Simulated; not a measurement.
# Ga4Eu2, PBE: a self-consistent calculation at fixed positions

Program: an electronic-structure code (development build), plane waves with its own PAW datasets. The cell matches entry 1524294 of the Crystallography Open Database, at 1.008 times its volume per atom.

## Input

Lengths are in Å, energies in eV and positions fractional. Keys for the starting density, mixing and convergence are left out.

```yaml
crystal:
  lattice:
    - [2.17860308, 3.77345085, 0.0]
    - [-2.17860308, 3.77345085, 4.53269779]
    - [4.35720617, 0.0, 4.53269779]
  atoms:
    - { symbol: Ga, position: [0.25, 0.4167, 0.0833] }
    - { symbol: Ga, position: [0.75, 0.9167, 0.5833] }
    - { symbol: Ga, position: [0.24995, 0.08335, 0.41665] }
    - { symbol: Ga, position: [0.74995, 0.58335, 0.91665] }
    - { symbol: Eu, position: [0.0, 0.0, 0.0] }
    - { symbol: Eu, position: [0.5, 0.5, 0.5] }
kpoints:
  mp_grid: { grid: [5, 3, 3], shift: [0.5, 0.0, 0.0] }
magnetization:
  spin_polarized: true
scf:
  occupations: { method: fermi_dirac }
hamiltonian:
  pseudopotentials: { kind: paw }
  xc: pbe
basis:
  ecutwfc: 420
```

## Result

- Free energy: -32668.5213 eV per cell, -5444.7535 eV per atom (its zero depends on the PAW datasets)
- Energy extrapolated to zero smearing: -32668.4033 eV per cell
- Valence electrons: 86
- k-points at the start of the run: 23
- Spin: collinear
- Total spin moment of the cell: about 13.8 μB

Electrons near each atom are the smooth valence density's integral over a sphere (radii in Å: Ga 1.40, Eu 1.40). The spheres may overlap, only waves up to 11 Å⁻¹ are summed, and the values aren't ionic charges. The spin moments are the program's own, from other spheres that don't overlap.

| Atom | Electrons | Spin moment, μB |
|---|---|---|
| Ga 1 | 12.10 | -0.01 |
| Ga 2 | 12.10 | -0.01 |
| Ga 3 | 12.10 | -0.01 |
| Ga 4 | 12.10 | -0.01 |
| Eu 5 | 14.70 | 6.75 |
| Eu 6 | 14.70 | 6.75 |

Long-wave Fourier components of the smooth valence density, as its integral over the cell times exp(-iG·r), in electrons:

| h k l | d, Å | Re | Im |
|---|---|---|---|
| 0 1 1 | 4.533 | -18.0 | 0.00 |
| 0 1 -1 | 3.773 | 2.57 | 0.01 |
| 1 0 1 | 3.773 | 2.60 | -0.01 |
| 1 1 0 | 3.773 | 2.61 | 0.00 |
| 0 2 0 | 2.900 | 36.6 | -0.01 |
| 0 0 2 | 2.900 | 36.6 | 0.01 |
| 1 1 2 | 2.900 | 36.6 | 0.01 |
| 1 -1 0 | 2.900 | 36.6 | 0.01 |
| 1 2 1 | 2.900 | 36.6 | 0.00 |
| 1 0 -1 | 2.900 | 36.6 | 0.00 |
| 0 2 2 | 2.266 | 44.6 | 0.00 |
| 1 -1 2 | 2.179 | 43.0 | 0.02 |
| 1 2 -1 | 2.179 | 43.0 | -0.01 |
| 2 1 1 | 2.179 | 43.0 | 0.01 |

This state isn't known to be the ground state.
